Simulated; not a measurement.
# As6CsSn, r2SCAN: a self-consistent calculation at fixed positions

Program: an electronic-structure code (development build), plane waves with its own PAW datasets. The cell is a known structure type with other elements put in, then strained and with its atoms displaced. It was generated, and needn't be a real material.

## Input

Lengths are in Å, energies in eV and positions fractional. Keys for the starting density, mixing and convergence are left out.

```yaml
crystal:
  lattice:
    - [6.482608, -0.011423, -0.127746]
    - [-3.251196, 5.754268, 0.016543]
    - [-0.108146, -3.881455, 5.795971]
  atoms:
    - { symbol: As, position: [0.440402, 0.277372, 0.239351] }
    - { symbol: As, position: [0.023613, 0.460112, 0.204889] }
    - { symbol: As, position: [0.76914, 0.807592, 0.229359] }
    - { symbol: As, position: [0.527593, 0.792419, 0.781169] }
    - { symbol: As, position: [0.973323, 0.567712, 0.73295] }
    - { symbol: As, position: [0.181866, 0.129096, 0.756713] }
    - { symbol: Cs, position: [0.492033, 0.005114, 0.510784] }
    - { symbol: Sn, position: [0.900538, 0.924265, 0.966529] }
kpoints:
  mp_grid: { grid: [4, 4, 3], shift: [0.0, 0.0, 0.5] }
magnetization:
  spin_polarized: false
scf:
  occupations: { method: cold, width: 0.01 }
  lower_state_search: "off"
hamiltonian:
  pseudopotentials: { kind: paw }
  xc: r2scan
basis:
  ecutwfc: 500
```

## Result

- Free energy: -40902.1427 eV per cell, -5112.7678 eV per atom (its zero depends on the PAW datasets)
- Energy extrapolated to zero smearing: -40902.1426 eV per cell
- Valence electrons: 113
- k-points at the start of the run: 26
- Spin: not polarised

Electrons near each atom are the smooth valence density's integral over a sphere (radii in Å: As 1.40, Cs 1.40, Sn 1.40). The spheres may overlap, only waves up to 11 Å⁻¹ are summed, and the values aren't ionic charges.

| Atom | Electrons |
|---|---|
| As 1 | 13.59 |
| As 2 | 13.68 |
| As 3 | 13.95 |
| As 4 | 14.09 |
| As 5 | 13.86 |
| As 6 | 13.76 |
| Cs 7 | 6.83 |
| Sn 8 | 12.84 |

Long-wave Fourier components of the smooth valence density, as its integral over the cell times exp(-iG·r), in electrons:

| h k l | d, Å | Re | Im |
|---|---|---|---|
| 0 0 1 | 5.760 | 13.0 | 3.22 |
| 0 1 -1 | 5.482 | 16.2 | -6.21 |
| 1 -1 0 | 5.416 | 12.9 | -0.23 |
| 1 0 0 | 5.291 | 10.8 | 5.20 |
| 1 0 -1 | 4.815 | 1.69 | 1.97 |
| 0 1 0 | 4.749 | 5.89 | 9.34 |
| 1 -1 1 | 4.675 | 11.5 | 0.77 |
| 0 1 -2 | 3.482 | 22.1 | -11.2 |
| 1 -1 -1 | 3.477 | 16.7 | 9.74 |
| 1 0 1 | 3.360 | 20.3 | 9.98 |
| 1 -2 1 | 3.304 | -7.78 | -0.67 |
| 1 1 -1 | 3.292 | -26.0 | 2.68 |
| 2 -1 0 | 3.239 | -16.4 | 0.54 |
| 1 0 -2 | 3.004 | -1.57 | 12.1 |

This state isn't known to be the ground state.
